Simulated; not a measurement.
# Se4TiZr, r2SCAN0: a self-consistent calculation at fixed positions

Program: an electronic-structure code (development build), plane waves with its own PAW datasets. The cell is strained, with displaced atoms. It was generated, and needn't be a real material.

## Input

Lengths are in Å, energies in eV and positions fractional. Keys for the starting density, mixing and convergence are left out.

```yaml
crystal:
  lattice:
    - [6.170581, -0.03584, -0.055791]
    - [-0.021557, 3.730651, -0.025732]
    - [-0.056705, -0.043482, 6.293688]
  atoms:
    - { symbol: Se, position: [0.261374, 4.2e-05, 0.349059], spin: 0.0 }
    - { symbol: Se, position: [0.774938, 0.977587, 0.644897], spin: 0.0 }
    - { symbol: Ti, position: [0.018944, 0.9223, 0.028069], spin: 1.0 }
    - { symbol: Se, position: [0.262732, 0.454481, 0.886175], spin: 0.0 }
    - { symbol: Se, position: [0.761103, 0.515103, 0.178967], spin: 0.0 }
    - { symbol: Zr, position: [0.000307, 0.50628, 0.527537], spin: 0.0 }
kpoints:
  mp_grid: { grid: [2, 3, 2], shift: [0, 0, 0] }
magnetization:
  spin_polarized: true
scf:
  occupations: { method: gaussian, width: 0.016 }
hamiltonian:
  pseudopotentials: { kind: paw }
  xc: r2scan0
basis:
  ecutwfc: 500
```

## Result

The hybrid ran on the mesh above. Its free energy and density were then corrected to a 3×5×3 mesh, by adding the change that an r2SCAN run showed between the two meshes.

- Free energy: -28614.9645 eV per cell, -4769.1608 eV per atom (its zero depends on the PAW datasets)
- Valence electrons: 88
- k-points at the start of the run: 8
- Spin: collinear, with every site's spin moment under 0.01 μB

Electrons near each atom are the smooth valence density's integral over a sphere (radii in Å: Se 1.40, Ti 1.40, Zr 1.40). The spheres may overlap, only waves up to 11 Å⁻¹ are summed, and the values aren't ionic charges.

| Atom | Electrons |
|---|---|
| Se 1 | 15.16 |
| Se 2 | 15.33 |
| Ti 3 | 10.77 |
| Se 4 | 15.11 |
| Se 5 | 15.16 |
| Zr 6 | 10.09 |

Long-wave Fourier components of the smooth valence density, as its integral over the cell times exp(-iG·r), in electrons:

| h k l | d, Å | Re | Im |
|---|---|---|---|
| 0 0 1 | 6.293 | 0.36 | -4.06 |
| 1 0 0 | 6.170 | 21.0 | -1.39 |
| 1 0 -1 | 4.446 | 0.34 | -6.32 |
| 1 0 1 | 4.366 | -1.03 | -4.95 |
| 0 1 0 | 3.730 | 0.54 | 3.68 |
| 0 1 -1 | 3.229 | -16.5 | -0.16 |
| 1 -1 0 | 3.209 | 6.81 | -5.81 |
| 0 1 1 | 3.189 | -11.6 | 0.76 |
| 1 1 0 | 3.176 | -4.05 | 2.90 |
| 0 0 2 | 3.146 | 0.80 | -2.54 |
| 2 0 0 | 3.085 | -30.4 | 6.57 |
| 1 -1 1 | 2.862 | -21.0 | 2.56 |
| 1 1 -1 | 2.860 | 42.2 | 6.31 |
| 1 -1 -1 | 2.856 | 45.4 | -4.18 |

This state isn't known to be the ground state.
